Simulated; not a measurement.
# Mg4Bi4Ca2, a composed functional: a self-consistent calculation at fixed positions

Program: an electronic-structure code (development build), plane waves with its own PAW datasets. The cell is strained, with displaced atoms. It was generated, and needn't be a real material.

## Input

Lengths are in Å, energies in eV and positions fractional. Keys for the starting density, mixing and convergence are left out.

```yaml
crystal:
  lattice:
    - [7.163262, 4.139984, -0.009016]
    - [-2.39032, 4.14443, -0.001289]
    - [-0.006273, -0.006038, 7.775038]
  atoms:
    - { symbol: Mg, position: [0.167787, 0.493142, 0.633402] }
    - { symbol: Mg, position: [0.663967, 0.995111, 0.629234] }
    - { symbol: Mg, position: [0.33064, 0.994115, 0.374373] }
    - { symbol: Mg, position: [0.832152, 0.497532, 0.366928] }
    - { symbol: Bi, position: [0.16958, 0.498894, 0.240217] }
    - { symbol: Bi, position: [0.665706, 0.002207, 0.243039] }
    - { symbol: Bi, position: [0.340137, 0.008463, 0.757751] }
    - { symbol: Bi, position: [0.8342, 0.502501, 0.76043] }
    - { symbol: Ca, position: [0.989223, 0.995417, 0.007482] }
    - { symbol: Ca, position: [0.499499, 0.497173, 0.000747] }
kpoints:
  mp_grid: { grid: [2, 4, 3], shift: [0.5, 0.0, 0.0] }
magnetization:
  spin_polarized: false
scf:
  occupations: { method: fermi_dirac }
  lower_state_search: "off"
hamiltonian:
  pseudopotentials: { kind: paw }
  xc: { exchange: slater, correlation: lda }
basis:
  ecutwfc: 420
```

## Result

- Free energy: -59500.9673 eV per cell, -5950.0967 eV per atom (its zero depends on the PAW datasets)
- Energy extrapolated to zero smearing: -59500.9663 eV per cell
- Valence electrons: 120
- k-points at the start of the run: 12
- Spin: not polarised

Electrons near each atom are the smooth valence density's integral over a sphere (radii in Å: Mg 1.40, Bi 1.40, Ca 1.40). The spheres may overlap, only waves up to 11 Å⁻¹ are summed, and the values aren't ionic charges.

| Atom | Electrons |
|---|---|
| Mg 1 | 8.84 |
| Mg 2 | 8.86 |
| Mg 3 | 8.85 |
| Mg 4 | 8.84 |
| Bi 5 | 13.04 |
| Bi 6 | 13.06 |
| Bi 7 | 13.05 |
| Bi 8 | 13.04 |
| Ca 9 | 8.36 |
| Ca 10 | 8.37 |

Long-wave Fourier components of the smooth valence density, as its integral over the cell times exp(-iG·r), in electrons:

| h k l | d, Å | Re | Im |
|---|---|---|---|
| 1 0 0 | 8.274 | -0.86 | 0.52 |
| 0 0 1 | 7.775 | -4.65 | -0.29 |
| 1 0 -1 | 5.672 | 0.38 | 1.45 |
| 1 0 1 | 5.660 | 0.54 | 0.01 |
| 0 1 0 | 4.784 | -0.01 | -0.51 |
| 1 1 0 | 4.143 | -24.2 | 0.96 |
| 1 -1 0 | 4.140 | -22.7 | 0.44 |
| 2 0 0 | 4.137 | -22.8 | 1.34 |
| 0 1 -1 | 4.076 | -1.18 | 0.17 |
| 0 1 1 | 4.074 | -0.42 | -0.20 |
| 0 0 2 | 3.888 | -28.8 | -0.51 |
| 1 1 -1 | 3.659 | 8.72 | 3.55 |
| 2 0 -1 | 3.655 | 36.6 | 0.13 |
| 1 -1 -1 | 3.655 | 8.14 | -0.21 |

This state isn't known to be the ground state.
